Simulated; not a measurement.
# Zr2Mo4, PBE: a self-consistent calculation at fixed positions

Program: an electronic-structure code (development build), plane waves with its own PAW datasets. The cell matches entry 1522745 of the Crystallography Open Database, at 1.000 times its volume per atom.

## Input

Lengths are in Å, energies in eV and positions fractional. Keys for the starting density, mixing and convergence are left out.

```yaml
crystal:
  lattice:
    - [0.0, 3.793711, 3.793711]
    - [3.793711, 0.0, 3.793711]
    - [3.793711, 3.793711, 0.0]
  atoms:
    - { symbol: Zr, position: [0.0, 0.0, 0.0] }
    - { symbol: Zr, position: [0.25, 0.25, 0.25] }
    - { symbol: Mo, position: [0.625, 0.625, 0.625] }
    - { symbol: Mo, position: [0.125, 0.625, 0.625] }
    - { symbol: Mo, position: [0.625, 0.625, 0.125] }
    - { symbol: Mo, position: [0.625, 0.125, 0.625] }
kpoints:
  mp_grid: { grid: [4, 4, 4], shift: [0.0, 0.0, 0.0] }
magnetization:
  spin_polarized: false
scf:
  occupations: { method: fermi_dirac }
  lower_state_search: "off"
hamiltonian:
  pseudopotentials: { kind: paw }
  xc: pbe
basis:
  ecutwfc: 420
```

## Result

- Free energy: -28192.7071 eV per cell, -4698.7845 eV per atom (its zero depends on the PAW datasets)
- Energy extrapolated to zero smearing: -28192.6678 eV per cell
- Valence electrons: 80
- k-points at the start of the run: 8
- Spin: not polarised

Electrons near each atom are the smooth valence density's integral over a sphere (radii in Å: Zr 1.40, Mo 1.40). The spheres may overlap, only waves up to 11 Å⁻¹ are summed, and the values aren't ionic charges.

| Atom | Electrons |
|---|---|
| Zr 1 | 9.99 |
| Zr 2 | 9.99 |
| Mo 3 | 12.86 |
| Mo 4 | 12.86 |
| Mo 5 | 12.86 |
| Mo 6 | 12.86 |

Long-wave Fourier components of the smooth valence density, as its integral over the cell times exp(-iG·r), in electrons:

| h k l | d, Å | Re | Im |
|---|---|---|---|
| 0 1 0 | 4.381 | -6.38 | 6.38 |
| 1 0 0 | 4.381 | -6.38 | 6.38 |
| 0 0 1 | 4.381 | -6.38 | 6.38 |
| 1 1 1 | 4.381 | -6.38 | -6.38 |
| 0 1 -1 | 2.683 | 10.2 | 0.00 |
| 1 0 -1 | 2.683 | 10.2 | 0.00 |
| 1 2 1 | 2.683 | 10.2 | 0.00 |
| 1 -1 0 | 2.683 | 10.2 | 0.00 |
| 2 1 1 | 2.683 | 10.2 | 0.00 |
| 1 1 2 | 2.683 | 10.2 | 0.00 |
| 0 2 1 | 2.288 | 11.7 | 11.7 |
| 1 2 0 | 2.288 | 11.7 | 11.7 |
| 1 -1 1 | 2.288 | 11.7 | -11.7 |
| 1 -1 -1 | 2.288 | 11.7 | 11.7 |

This state isn't known to be the ground state.
